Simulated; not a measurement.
# Sr3N2, RPBE: a self-consistent calculation at fixed positions

Program: an electronic-structure code (development build), plane waves with its own PAW datasets. The cell is a crystal's, with a point defect. It was generated, and needn't be a real material.

## Input

Lengths are in Å, energies in eV and positions fractional. Keys for the starting density, mixing and convergence are left out.

```yaml
crystal:
  lattice:
    - [5.548224, 3.158645, 0.024336]
    - [-1.881901, 3.214925, 0.012306]
    - [1.859848, 1.083568, 6.3115]
  atoms:
    - { symbol: Sr, position: [0.780646, 0.98997, 0.800003] }
    - { symbol: Sr, position: [0.283687, 0.998379, 0.183199] }
    - { symbol: Sr, position: [0.76909, 0.5041, 0.176197] }
    - { symbol: "N", position: [0.984263, 0.023732, 0.019256] }
    - { symbol: "N", position: [0.4774, 0.453702, 0.042493] }
kpoints:
  mp_grid: { grid: [3, 5, 3], shift: [0.5, 0.5, 0.0] }
magnetization:
  spin_polarized: false
scf:
  occupations: { method: fermi_dirac, width: 0.0777 }
  lower_state_search: "off"
hamiltonian:
  pseudopotentials: { kind: paw }
  xc: rpbe
basis:
  ecutwfc: 420
```

## Result

- Free energy: -11422.9903 eV per cell, -2284.5981 eV per atom (its zero depends on the PAW datasets)
- Energy extrapolated to zero smearing: -11422.9563 eV per cell
- Valence electrons: 40
- k-points at the start of the run: 23
- Spin: not polarised

Electrons near each atom are the smooth valence density's integral over a sphere (radii in Å: Sr 1.40, N 1.02). The spheres may overlap, only waves up to 11 Å⁻¹ are summed, and the values aren't ionic charges.

| Atom | Electrons |
|---|---|
| Sr 1 | 8.24 |
| Sr 2 | 8.40 |
| Sr 3 | 8.41 |
| N 4 | 4.74 |
| N 5 | 4.80 |

Long-wave Fourier components of the smooth valence density, as its integral over the cell times exp(-iG·r), in electrons:

| h k l | d, Å | Re | Im |
|---|---|---|---|
| 0 0 1 | 6.303 | 19.2 | -8.81 |
| 1 0 0 | 6.034 | 0.81 | 7.58 |
| 1 0 1 | 5.310 | -6.60 | 4.99 |
| 1 0 -1 | 3.785 | 5.79 | -0.22 |
| 0 1 0 | 3.725 | 5.89 | -1.22 |
| 1 0 2 | 3.265 | -2.71 | -1.76 |
| 0 1 1 | 3.216 | 1.05 | 3.73 |
| 0 1 -1 | 3.197 | 1.96 | -6.61 |
| 1 -1 0 | 3.189 | 7.16 | -4.62 |
| 0 0 2 | 3.152 | -3.78 | -7.56 |
| 2 0 1 | 3.151 | 3.28 | 6.28 |
| 1 1 0 | 3.151 | 6.17 | -3.33 |
| 1 -1 1 | 3.058 | -6.39 | -1.09 |
| 1 1 1 | 3.041 | -6.42 | -0.53 |

This state isn't known to be the ground state.
